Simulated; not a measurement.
# La2Ni4, a composed functional: a self-consistent calculation at fixed positions

Program: an electronic-structure code (development build), plane waves with its own PAW datasets. The cell matches entry 4031684 of the Crystallography Open Database, at 0.975 times its volume per atom.

## Input

Lengths are in Å, energies in eV and positions fractional. Keys for the starting density, mixing and convergence are left out.

```yaml
crystal:
  lattice:
    - [0.0, 3.62564498, 3.62564498]
    - [3.62564498, 0.0, 3.62564498]
    - [3.62564498, 3.62564498, 0.0]
  atoms:
    - { symbol: La, position: [0.0, 0.0, 0.0] }
    - { symbol: La, position: [0.25, 0.25, 0.25] }
    - { symbol: Ni, position: [0.625, 0.625, 0.625] }
    - { symbol: Ni, position: [0.125, 0.625, 0.625] }
    - { symbol: Ni, position: [0.625, 0.625, 0.125] }
    - { symbol: Ni, position: [0.625, 0.125, 0.625] }
kpoints:
  mp_grid: { grid: [3, 3, 3], shift: [0, 0, 0] }
magnetization:
  spin_polarized: false
scf:
  occupations: { method: cold, width: 0.0745 }
hamiltonian:
  pseudopotentials: { kind: paw }
  xc: { exchange: pbe, correlation: pbe, exx: { coeff: 0.225 } }
basis:
  ecutwfc: 420
```

## Result

The hybrid ran on the mesh above. Its free energy and density were then corrected to a 4×4×4 mesh, by adding the change that a PBE run showed between the two meshes.

- Free energy: -35859.3518 eV per cell, -5976.5586 eV per atom (its zero depends on the PAW datasets)
- Valence electrons: 94
- k-points at the start of the run: 4
- Spin: not polarised

Electrons near each atom are the smooth valence density's integral over a sphere (radii in Å: La 1.40, Ni 1.38). The spheres may overlap, only waves up to 11 Å⁻¹ are summed, and the values aren't ionic charges.

| Atom | Electrons |
|---|---|
| La 1 | 8.47 |
| La 2 | 8.47 |
| Ni 3 | 17.85 |
| Ni 4 | 17.85 |
| Ni 5 | 17.85 |
| Ni 6 | 17.85 |

Long-wave Fourier components of the smooth valence density, as its integral over the cell times exp(-iG·r), in electrons:

| h k l | d, Å | Re | Im |
|---|---|---|---|
| 1 1 1 | 4.186 | -15.7 | -15.7 |
| 0 0 1 | 4.186 | -15.7 | 15.7 |
| 0 1 0 | 4.186 | -15.7 | 15.7 |
| 1 0 0 | 4.186 | -15.7 | 15.7 |
| 0 1 -1 | 2.564 | 5.74 | 0.00 |
| 1 0 -1 | 2.564 | 5.74 | 0.00 |
| 1 1 2 | 2.564 | 5.74 | 0.00 |
| 1 2 1 | 2.564 | 5.74 | 0.00 |
| 1 -1 0 | 2.564 | 5.74 | 0.00 |
| 2 1 1 | 2.564 | 5.74 | 0.00 |
| 0 2 1 | 2.186 | 17.8 | 17.8 |
| 1 2 2 | 2.186 | 17.8 | -17.8 |
| 2 0 1 | 2.186 | 17.8 | 17.8 |
| 2 1 2 | 2.186 | 17.8 | -17.8 |

This state isn't known to be the ground state.
